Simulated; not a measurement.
# Ga6Ta10, a composed functional: a self-consistent calculation at fixed positions

Program: an electronic-structure code (development build), plane waves with its own PAW datasets. The cell is a slab in vacuum. It was generated, and needn't be a real material.

## Input

Lengths are in Å, energies in eV and positions fractional. Keys for the starting density, mixing and convergence are left out.

```yaml
crystal:
  lattice:
    - [7.719498, 0.0, 0.0]
    - [3.506827, -6.529029, 0.0]
    - [0.0, 0.0, 16.834379]
  atoms:
    - { symbol: Ga, position: [0.393411, 0.579113, 0.27796] }
    - { symbol: Ga, position: [0.010918, 0.589528, 0.117762] }
    - { symbol: Ga, position: [0.61611, 0.981648, 0.276378] }
    - { symbol: Ga, position: [0.616769, 0.37241, 0.113306] }
    - { symbol: Ga, position: [0.003708, 0.361166, 0.273976] }
    - { symbol: Ga, position: [0.397115, 0.977598, 0.11754] }
    - { symbol: Ta, position: [0.337891, 0.323907, 0.197308] }
    - { symbol: Ta, position: [0.669991, 0.667844, 0.04259] }
    - { symbol: Ta, position: [0.665307, 0.652216, 0.199276] }
    - { symbol: Ta, position: [0.332978, 0.330808, 0.038149] }
    - { symbol: Ta, position: [0.774429, 0.211694, 0.278006] }
    - { symbol: Ta, position: [0.008551, 0.218934, 0.115338] }
    - { symbol: Ta, position: [0.236367, 0.979147, 0.281993] }
    - { symbol: Ta, position: [0.231126, 0.761654, 0.116409] }
    - { symbol: Ta, position: [0.021649, 0.739306, 0.274221] }
    - { symbol: Ta, position: [0.768404, 0.993478, 0.119734] }
kpoints:
  mp_grid: { grid: [3, 3, 1], shift: [0.0, 0.0, 0.0] }
magnetization:
  spin_polarized: false
scf:
  occupations: { method: fermi_dirac }
  lower_state_search: "off"
hamiltonian:
  pseudopotentials: { kind: paw }
  xc: { exchange: { pbe: 0.88, rpw86: 0.12 }, correlation: pbe }
basis:
  ecutwfc: 420
```

## Result

- Free energy: -122115.8754 eV per cell, -7632.2422 eV per atom (its zero depends on the PAW datasets)
- Energy extrapolated to zero smearing: -122115.5810 eV per cell
- Valence electrons: 208
- k-points at the start of the run: 5
- Spin: not polarised

Electrons near each atom are the smooth valence density's integral over a sphere (radii in Å: Ga 1.40, Ta 1.40). The spheres may overlap, only waves up to 11 Å⁻¹ are summed, and the values aren't ionic charges.

| Atom | Electrons |
|---|---|
| Ga 1 | 12.42 |
| Ga 2 | 12.56 |
| Ga 3 | 12.34 |
| Ga 4 | 12.55 |
| Ga 5 | 12.44 |
| Ga 6 | 12.58 |
| Ta 7 | 11.26 |
| Ta 8 | 11.13 |
| Ta 9 | 11.23 |
| Ta 10 | 11.07 |
| Ta 11 | 11.04 |
| Ta 12 | 10.98 |
| Ta 13 | 10.99 |
| Ta 14 | 11.07 |
| Ta 15 | 10.98 |
| Ta 16 | 11.04 |

Long-wave Fourier components of the smooth valence density, as its integral over the cell times exp(-iG·r), in electrons:

| h k l | d, Å | Re | Im |
|---|---|---|---|
| 0 0 1 | 16.834 | 76.5 | -157 |
| 0 0 2 | 8.417 | -58.8 | -73.7 |
| 1 0 0 | 6.801 | -7.64 | -1.71 |
| 0 1 0 | 6.529 | -8.00 | -1.07 |
| 1 1 0 | 6.487 | -6.11 | 0.58 |
| 1 0 1 | 6.306 | -10.7 | 1.49 |
| 1 0 -1 | 6.306 | -8.29 | -1.46 |
| 0 1 1 | 6.087 | -10.5 | 1.43 |
| 0 1 -1 | 6.087 | -9.35 | -2.47 |
| 1 1 1 | 6.053 | -9.60 | 0.16 |
| 1 1 -1 | 6.053 | -10.6 | -0.20 |
| 0 0 3 | 5.612 | -9.24 | 1.40 |
| 1 0 2 | 5.290 | -5.50 | 6.87 |
| 1 0 -2 | 5.290 | -6.96 | -5.90 |

This state isn't known to be the ground state.
